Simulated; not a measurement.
# Te8Os4, PBE: a self-consistent calculation at fixed positions

Program: an electronic-structure code (development build), plane waves with its own PAW datasets. The cell is strained, with displaced atoms. It was generated, and needn't be a real material.

## Input

Lengths are in Å, energies in eV and positions fractional. Keys for the starting density, mixing and convergence are left out.

```yaml
crystal:
  lattice:
    - [6.487535, 0.003728, -0.019151]
    - [0.003728, 6.478882, 0.016195]
    - [-0.019151, 0.016195, 6.476007]
  atoms:
    - { symbol: Te, position: [0.429482, 0.375233, 0.388249] }
    - { symbol: Te, position: [0.094629, 0.620031, 0.884417] }
    - { symbol: Te, position: [0.876956, 0.090631, 0.635899] }
    - { symbol: Te, position: [0.645949, 0.880398, 0.115658] }
    - { symbol: Te, position: [0.590031, 0.595172, 0.629849] }
    - { symbol: Te, position: [0.858155, 0.395173, 0.122401] }
    - { symbol: Te, position: [0.119091, 0.85427, 0.34872] }
    - { symbol: Te, position: [0.363873, 0.109717, 0.877077] }
    - { symbol: Os, position: [0.007482, 0.024809, 0.977762] }
    - { symbol: Os, position: [0.520865, 0.018535, 0.502839] }
    - { symbol: Os, position: [0.492006, 0.530224, 0.023455] }
    - { symbol: Os, position: [0.986801, 0.499409, 0.479239] }
kpoints:
  mp_grid: { grid: [3, 3, 3], shift: [0.0, 0.0, 0.5] }
magnetization:
  spin_polarized: false
scf:
  occupations: { method: fermi_dirac }
  lower_state_search: "off"
hamiltonian:
  pseudopotentials: { kind: paw }
  xc: pbe
basis:
  ecutwfc: 420
```

## Result

- Free energy: -101373.5311 eV per cell, -8447.7943 eV per atom (its zero depends on the PAW datasets)
- Energy extrapolated to zero smearing: -101373.5174 eV per cell
- Valence electrons: 192
- k-points at the start of the run: 14
- Spin: not polarised

Electrons near each atom are the smooth valence density's integral over a sphere (radii in Å: Te 1.40, Os 1.40). The spheres may overlap, only waves up to 11 Å⁻¹ are summed, and the values aren't ionic charges.

| Atom | Electrons |
|---|---|
| Te 1 | 14.50 |
| Te 2 | 14.21 |
| Te 3 | 14.37 |
| Te 4 | 14.24 |
| Te 5 | 14.39 |
| Te 6 | 14.33 |
| Te 7 | 14.17 |
| Te 8 | 14.25 |
| Os 9 | 15.17 |
| Os 10 | 14.95 |
| Os 11 | 14.98 |
| Os 12 | 14.80 |

Long-wave Fourier components of the smooth valence density, as its integral over the cell times exp(-iG·r), in electrons:

| h k l | d, Å | Re | Im |
|---|---|---|---|
| 1 0 0 | 6.487 | -1.37 | 6.93 |
| 0 1 0 | 6.479 | -1.39 | 1.97 |
| 0 0 1 | 6.476 | 3.14 | -1.36 |
| 1 0 -1 | 4.597 | 3.62 | -4.17 |
| 0 1 1 | 4.592 | 5.51 | 10.8 |
| 1 1 0 | 4.587 | 6.02 | 2.23 |
| 1 -1 0 | 4.582 | 1.90 | -5.29 |
| 1 0 1 | 4.570 | 9.12 | -1.42 |
| 0 1 -1 | 4.569 | -0.85 | -2.73 |
| 1 -1 -1 | 3.754 | 16.8 | -0.98 |
| 1 1 -1 | 3.744 | 4.55 | -8.28 |
| 1 1 1 | 3.742 | 7.45 | -9.43 |
| 1 -1 1 | 3.727 | 6.48 | 8.08 |
| 2 0 0 | 3.244 | 48.0 | -1.49 |

This state isn't known to be the ground state.
